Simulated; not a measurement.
# Nb3Ge6, r2SCAN0: a self-consistent calculation at fixed positions

Program: an electronic-structure code (development build), plane waves with its own PAW datasets. The cell is strained, with displaced atoms. It was generated, and needn't be a real material.

## Input

Lengths are in Å, energies in eV and positions fractional. Keys for the starting density, mixing and convergence are left out.

```yaml
crystal:
  lattice:
    - [2.605072, 4.226917, -0.005207]
    - [-2.474582, 4.151578, 0.047151]
    - [-0.071494, 0.033067, 6.814721]
  atoms:
    - { symbol: Nb, position: [0.496975, 0.503797, 0.510379] }
    - { symbol: Nb, position: [0.504807, 0.989505, 0.856743] }
    - { symbol: Nb, position: [0.979007, 0.518462, 0.166305] }
    - { symbol: Ge, position: [0.192872, 0.158673, 0.486154] }
    - { symbol: Ge, position: [0.841313, 0.323107, 0.866424] }
    - { symbol: Ge, position: [0.716921, 0.149992, 0.156938] }
    - { symbol: Ge, position: [0.781042, 0.872127, 0.519886] }
    - { symbol: Ge, position: [0.132268, 0.670985, 0.810513] }
    - { symbol: Ge, position: [0.330814, 0.824752, 0.172314] }
kpoints:
  mp_grid: { grid: [2, 3, 2], shift: [0, 0, 0] }
magnetization:
  spin_polarized: false
scf:
  occupations: { method: fermi_dirac, width: 0.1492 }
hamiltonian:
  pseudopotentials: { kind: paw }
  xc: r2scan0
basis:
  ecutwfc: 500
```

## Result

The hybrid ran on the mesh above. Its free energy and density were then corrected to a 4×4×3 mesh, by adding the change that an r2SCAN run showed between the two meshes.

- Free energy: -39501.5922 eV per cell, -4389.0658 eV per atom (its zero depends on the PAW datasets)
- Valence electrons: 123
- k-points at the start of the run: 8
- Spin: not polarised

Electrons near each atom are the smooth valence density's integral over a sphere (radii in Å: Nb 1.40, Ge 1.40). The spheres may overlap, only waves up to 11 Å⁻¹ are summed, and the values aren't ionic charges.

| Atom | Electrons |
|---|---|
| Nb 1 | 11.37 |
| Nb 2 | 11.44 |
| Nb 3 | 11.46 |
| Ge 4 | 13.14 |
| Ge 5 | 13.30 |
| Ge 6 | 13.31 |
| Ge 7 | 13.24 |
| Ge 8 | 13.20 |
| Ge 9 | 13.21 |

Long-wave Fourier components of the smooth valence density, as the integral over the cell of the density times exp(-iG·r), in electrons:

| h k l | d, Å | Re | Im |
|---|---|---|---|
| 0 0 1 | 6.813 | 2.35 | -0.28 |
| 1 0 0 | 4.402 | 2.87 | 4.25 |
| 0 1 0 | 4.284 | 6.31 | 1.28 |
| 1 1 0 | 4.188 | 1.17 | -0.33 |
| 1 0 -1 | 3.719 | 4.64 | 1.65 |
| 1 0 1 | 3.676 | 3.96 | 8.26 |
| 0 1 1 | 3.665 | -5.01 | -5.72 |
| 0 1 -1 | 3.590 | -1.56 | 3.21 |
| 1 1 1 | 3.584 | 1.35 | -5.40 |
| 1 1 -1 | 3.551 | 12.2 | 0.39 |
| 0 0 2 | 3.407 | 3.90 | -1.65 |
| 1 0 -2 | 2.711 | -7.24 | 0.24 |
| 0 1 2 | 2.697 | 11.6 | -12.5 |
| 1 0 2 | 2.678 | -1.51 | 9.25 |

This state isn't known to be the ground state.
